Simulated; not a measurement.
# Ni2Sb2Dy2, PBEsol: a self-consistent calculation at fixed positions

Program: an electronic-structure code (development build), plane waves with its own PAW datasets. The cell is strained, with displaced atoms. It was generated, and needn't be a real material.

## Input

Lengths are in Å, energies in eV and positions fractional. Keys for the starting density, mixing and convergence are left out.

```yaml
crystal:
  lattice:
    - [-3.094582, -0.02713, 3.150699]
    - [3.07612, 0.072582, 3.132237]
    - [0.099712, 6.32278, 0.045452]
  atoms:
    - { symbol: Ni, position: [0.009376, 0.52363, 0.24919] }
    - { symbol: Ni, position: [0.495702, 0.00113, 0.738472] }
    - { symbol: Sb, position: [0.9952, 0.027017, 0.025415] }
    - { symbol: Sb, position: [0.513837, 0.498891, 0.506818] }
    - { symbol: Dy, position: [0.976211, 0.031267, 0.486015] }
    - { symbol: Dy, position: [0.510319, 0.450873, 0.989696] }
kpoints:
  mp_grid: { grid: [4, 4, 3], shift: [0.0, 0.0, 0.0] }
magnetization:
  spin_polarized: false
scf:
  occupations: { method: fermi_dirac, width: 0.076 }
  lower_state_search: "off"
hamiltonian:
  pseudopotentials: { kind: paw }
  xc: pbesol
basis:
  ecutwfc: 420
```

## Result

- Free energy: -45415.7157 eV per cell, -7569.2860 eV per atom (its zero depends on the PAW datasets)
- Energy extrapolated to zero smearing: -45415.1598 eV per cell
- Valence electrons: 106
- k-points at the start of the run: 26
- Spin: not polarised

Electrons near each atom are the smooth valence density's integral over a sphere (radii in Å: Ni 1.38, Sb 1.40, Dy 1.40). The spheres may overlap, only waves up to 11 Å⁻¹ are summed, and the values aren't ionic charges.

| Atom | Electrons |
|---|---|
| Ni 1 | 17.87 |
| Ni 2 | 17.79 |
| Sb 3 | 13.33 |
| Sb 4 | 13.32 |
| Dy 5 | 18.13 |
| Dy 6 | 18.10 |

Long-wave Fourier components of the smooth valence density, as its integral over the cell times exp(-iG·r), in electrons:

| h k l | d, Å | Re | Im |
|---|---|---|---|
| 0 0 1 | 6.320 | -1.26 | -1.97 |
| 1 0 0 | 4.415 | -0.12 | 3.37 |
| 0 1 0 | 4.388 | 0.46 | -7.67 |
| 0 1 1 | 3.661 | -6.41 | 22.1 |
| 1 0 -1 | 3.641 | -6.52 | 32.1 |
| 1 0 1 | 3.598 | -7.18 | -35.4 |
| 0 1 -1 | 3.550 | -10.5 | -28.2 |
| 0 0 2 | 3.160 | 16.2 | -1.88 |
| 1 1 0 | 3.141 | 16.5 | 3.12 |
| 1 -1 0 | 3.084 | 14.5 | -1.09 |
| 1 1 1 | 2.829 | 2.96 | 1.51 |
| 1 -1 -1 | 2.807 | 0.34 | -4.75 |
| 1 1 -1 | 2.797 | -2.10 | 4.52 |
| 1 -1 1 | 2.737 | 0.79 | -7.09 |

This state isn't known to be the ground state.
